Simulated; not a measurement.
# Er4F12, r2SCAN: a self-consistent calculation at fixed positions

Program: an electronic-structure code (development build), plane waves with its own PAW datasets. The cell is strained, with displaced atoms. It was generated, and needn't be a real material.

## Input

Lengths are in Å, energies in eV and positions fractional. Keys for the starting density, mixing and convergence are left out.

```yaml
crystal:
  lattice:
    - [6.256237, 0.045486, 0.053655]
    - [0.049022, 6.754548, 0.110778]
    - [0.036989, 0.07086, 4.349489]
  atoms:
    - { symbol: Er, position: [0.362405, 0.272984, 0.051707] }
    - { symbol: Er, position: [0.12371, 0.737778, 0.554481] }
    - { symbol: Er, position: [0.875468, 0.24075, 0.450861] }
    - { symbol: Er, position: [0.652582, 0.73528, 0.957388] }
    - { symbol: F, position: [0.522935, 0.259023, 0.587275] }
    - { symbol: F, position: [0.973485, 0.755402, 0.057009] }
    - { symbol: F, position: [0.025861, 0.234526, 0.898094] }
    - { symbol: F, position: [0.465266, 0.757442, 0.41155] }
    - { symbol: F, position: [0.170874, 0.045647, 0.361952] }
    - { symbol: F, position: [0.337372, 0.949453, 0.897962] }
    - { symbol: F, position: [0.662268, 0.433786, 0.109822] }
    - { symbol: F, position: [0.826055, 0.564741, 0.621264] }
    - { symbol: F, position: [0.846763, 0.927437, 0.637134] }
    - { symbol: F, position: [0.642477, 0.06793, 0.12295] }
    - { symbol: F, position: [0.335854, 0.567624, 0.862896] }
    - { symbol: F, position: [0.16233, 0.429874, 0.401282] }
kpoints:
  mp_grid: { grid: [3, 3, 4], shift: [0.5, 0.5, 0.0] }
magnetization:
  spin_polarized: false
scf:
  occupations: { method: fermi_dirac, width: 0.0348 }
  lower_state_search: standard
hamiltonian:
  pseudopotentials: { kind: paw }
  xc: r2scan
basis:
  ecutwfc: 500
```

## Result

- Free energy: -58132.0351 eV per cell, -3633.2522 eV per atom (its zero depends on the PAW datasets)
- Energy extrapolated to zero smearing: -58131.8117 eV per cell
- Valence electrons: 172
- k-points at the start of the run: 19
- Spin: not polarised

Electrons near each atom are the smooth valence density's integral over a sphere (radii in Å: Er 1.40, F 0.96). The spheres may overlap, only waves up to 11 Å⁻¹ are summed, and the values aren't ionic charges.

| Atom | Electrons |
|---|---|
| Er 1 | 19.97 |
| Er 2 | 19.97 |
| Er 3 | 19.88 |
| Er 4 | 20.02 |
| F 5 | 6.77 |
| F 6 | 6.81 |
| F 7 | 6.78 |
| F 8 | 6.76 |
| F 9 | 6.78 |
| F 10 | 6.75 |
| F 11 | 6.82 |
| F 12 | 6.82 |
| F 13 | 6.82 |
| F 14 | 6.77 |
| F 15 | 6.82 |
| F 16 | 6.82 |

Long-wave Fourier components of the smooth valence density, as the integral over the cell of the density times exp(-iG·r), in electrons:

| h k l | d, Å | Re | Im |
|---|---|---|---|
| 0 1 0 | 6.751 | -3.55 | 0.34 |
| 1 0 0 | 6.255 | 2.73 | -0.01 |
| 1 1 0 | 4.621 | 0.03 | 2.91 |
| 1 -1 0 | 4.556 | 5.81 | -2.04 |
| 0 0 1 | 4.347 | 1.18 | 1.97 |
| 0 1 1 | 3.710 | -21.2 | -1.82 |
| 0 1 -1 | 3.602 | 19.4 | 3.01 |
| 1 0 1 | 3.598 | -39.2 | 5.43 |
| 1 0 -1 | 3.542 | -36.4 | -1.83 |
| 0 2 0 | 3.376 | -51.0 | -1.42 |
| 1 1 1 | 3.223 | -35.5 | 0.25 |
| 1 -1 -1 | 3.161 | 36.1 | -5.28 |
| 1 -1 1 | 3.130 | 37.9 | -2.49 |
| 2 0 0 | 3.127 | -5.55 | 1.11 |

This state isn't known to be the ground state. Spin polarisation was switched off, and a magnetic state may lie much lower.
